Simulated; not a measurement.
# Mo2S4, PBE: a self-consistent calculation at fixed positions

Program: an electronic-structure code (development build), plane waves with its own PAW datasets. The cell is strained, with displaced atoms. It was generated, and needn't be a real material.

## Input

Lengths are in Å, energies in eV and positions fractional. Keys for the starting density, mixing and convergence are left out.

```yaml
crystal:
  lattice:
    - [4.712369, 2.712324, -0.032649]
    - [-1.581801, 2.731397, 0.019242]
    - [1.520623, 0.918101, 6.060617]
  atoms:
    - { symbol: Mo, position: [0.952652, 0.02676, 0.020165] }
    - { symbol: Mo, position: [0.436364, 0.554056, 0.005564] }
    - { symbol: S, position: [0.172585, 0.491857, 0.750272] }
    - { symbol: S, position: [0.814079, 0.909548, 0.746052] }
    - { symbol: S, position: [0.090685, 0.487071, 0.299236] }
    - { symbol: S, position: [0.598344, 0.96593, 0.229164] }
kpoints:
  mp_grid: { grid: [4, 6, 3], shift: [0.5, 0.0, 0.5] }
magnetization:
  spin_polarized: false
scf:
  occupations: { method: gaussian, width: 0.1155 }
  lower_state_search: "off"
hamiltonian:
  pseudopotentials: { kind: paw }
  xc: pbe
basis:
  ecutwfc: 420
```

## Result

- Free energy: -13520.1450 eV per cell, -2253.3575 eV per atom (its zero depends on the PAW datasets)
- Energy extrapolated to zero smearing: -13520.1430 eV per cell
- Valence electrons: 52
- k-points at the start of the run: 36
- Spin: not polarised

Electrons near each atom are the smooth valence density's integral over a sphere (radii in Å: Mo 1.40, S 1.32). The spheres may overlap, only waves up to 11 Å⁻¹ are summed, and the values aren't ionic charges.

| Atom | Electrons |
|---|---|
| Mo 1 | 13.54 |
| Mo 2 | 12.88 |
| S 3 | 5.59 |
| S 4 | 5.67 |
| S 5 | 5.42 |
| S 6 | 5.92 |

Long-wave Fourier components of the smooth valence density, as its integral over the cell times exp(-iG·r), in electrons:

| h k l | d, Å | Re | Im |
|---|---|---|---|
| 0 0 1 | 6.071 | 22.6 | -1.69 |
| 1 0 0 | 5.227 | 4.38 | -0.71 |
| 1 0 1 | 4.644 | -0.93 | 2.51 |
| 1 0 -1 | 3.511 | -1.15 | -2.20 |
| 0 1 0 | 3.156 | -0.02 | 3.07 |
| 0 0 2 | 3.035 | 5.39 | -1.77 |
| 1 0 2 | 3.010 | -0.16 | -0.65 |
| 0 1 1 | 2.814 | 0.42 | 0.27 |
| 0 1 -1 | 2.787 | 2.09 | 2.32 |
| 1 -1 0 | 2.709 | 8.91 | 13.9 |
| 1 1 0 | 2.695 | 8.31 | 7.09 |
| 2 0 1 | 2.684 | 7.13 | 3.88 |
| 1 1 1 | 2.615 | 11.5 | 2.17 |
| 2 0 0 | 2.613 | 8.92 | 4.57 |

This state isn't known to be the ground state.
